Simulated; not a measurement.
# Lu2Sr2Cu2S6, LDA: a self-consistent calculation at fixed positions

Program: an electronic-structure code (development build), plane waves with its own PAW datasets. The cell is a slab in vacuum. It was generated, and needn't be a real material.

## Input

Lengths are in Å, energies in eV and positions fractional. Keys for the starting density, mixing and convergence are left out.

```yaml
crystal:
  lattice:
    - [6.629984, 0.0, 0.0]
    - [1.10866, -10.482532, 0.0]
    - [0.0, 0.0, 12.65037]
  atoms:
    - { symbol: Lu, position: [0.057805, 0.056562, 0.109941] }
    - { symbol: Lu, position: [0.115773, 0.60685, 0.246935] }
    - { symbol: Sr, position: [0.636241, 0.366694, 0.242061] }
    - { symbol: Sr, position: [0.626879, 0.852453, 0.245433] }
    - { symbol: Cu, position: [0.147076, 0.327457, 0.164293] }
    - { symbol: Cu, position: [0.956151, 0.777824, 0.05305] }
    - { symbol: S, position: [0.356629, 0.157571, 0.185934] }
    - { symbol: S, position: [0.796903, 0.623927, 0.132301] }
    - { symbol: S, position: [0.735035, 0.93516, 0.025186] }
    - { symbol: S, position: [0.319133, 0.477878, 0.102236] }
    - { symbol: S, position: [0.8772, 0.274618, 0.058594] }
    - { symbol: S, position: [0.221689, 0.816299, 0.163725] }
kpoints:
  mp_grid: { grid: [3, 2, 1], shift: [0.0, 0.0, 0.0] }
magnetization:
  spin_polarized: false
scf:
  occupations: { method: cold, width: 0.018 }
  lower_state_search: "off"
hamiltonian:
  pseudopotentials: { kind: paw }
  xc: lda
basis:
  ecutwfc: 420
```

## Result

- Free energy: -54211.0215 eV per cell, -4517.5851 eV per atom (its zero depends on the PAW datasets)
- Energy extrapolated to zero smearing: -54211.0215 eV per cell
- Valence electrons: 144
- k-points at the start of the run: 4
- Spin: not polarised

Electrons near each atom are the smooth valence density's integral over a sphere (radii in Å: Lu 1.40, Sr 1.40, Cu 1.40, S 1.32). The spheres may overlap, only waves up to 11 Å⁻¹ are summed, and the values aren't ionic charges.

| Atom | Electrons |
|---|---|
| Lu 1 | 22.86 |
| Lu 2 | 22.96 |
| Sr 3 | 8.00 |
| Sr 4 | 8.00 |
| Cu 5 | 18.85 |
| Cu 6 | 18.79 |
| S 7 | 5.36 |
| S 8 | 5.29 |
| S 9 | 5.28 |
| S 10 | 5.29 |
| S 11 | 5.25 |
| S 12 | 5.34 |

Long-wave Fourier components of the smooth valence density, as its integral over the cell times exp(-iG·r), in electrons:

| h k l | d, Å | Re | Im |
|---|---|---|---|
| 0 0 1 | 12.650 | 72.6 | -101 |
| 0 1 0 | 10.482 | -2.32 | 9.10 |
| 0 1 1 | 8.072 | 17.0 | 14.6 |
| 0 1 -1 | 8.072 | 11.7 | -9.69 |
| 1 0 0 | 6.593 | 55.1 | -20.7 |
| 0 0 2 | 6.325 | -25.1 | -74.4 |
| 1 1 0 | 5.866 | -8.97 | 22.6 |
| 1 0 1 | 5.847 | 14.3 | -37.3 |
| 1 0 -1 | 5.847 | 62.3 | 28.2 |
| 0 1 2 | 5.416 | 18.5 | -6.44 |
| 0 1 -2 | 5.416 | 36.2 | 14.0 |
| 1 -1 0 | 5.334 | 15.0 | 1.10 |
| 1 1 1 | 5.322 | 15.3 | 17.4 |
| 1 1 -1 | 5.322 | -12.6 | -4.00 |

This state isn't known to be the ground state.
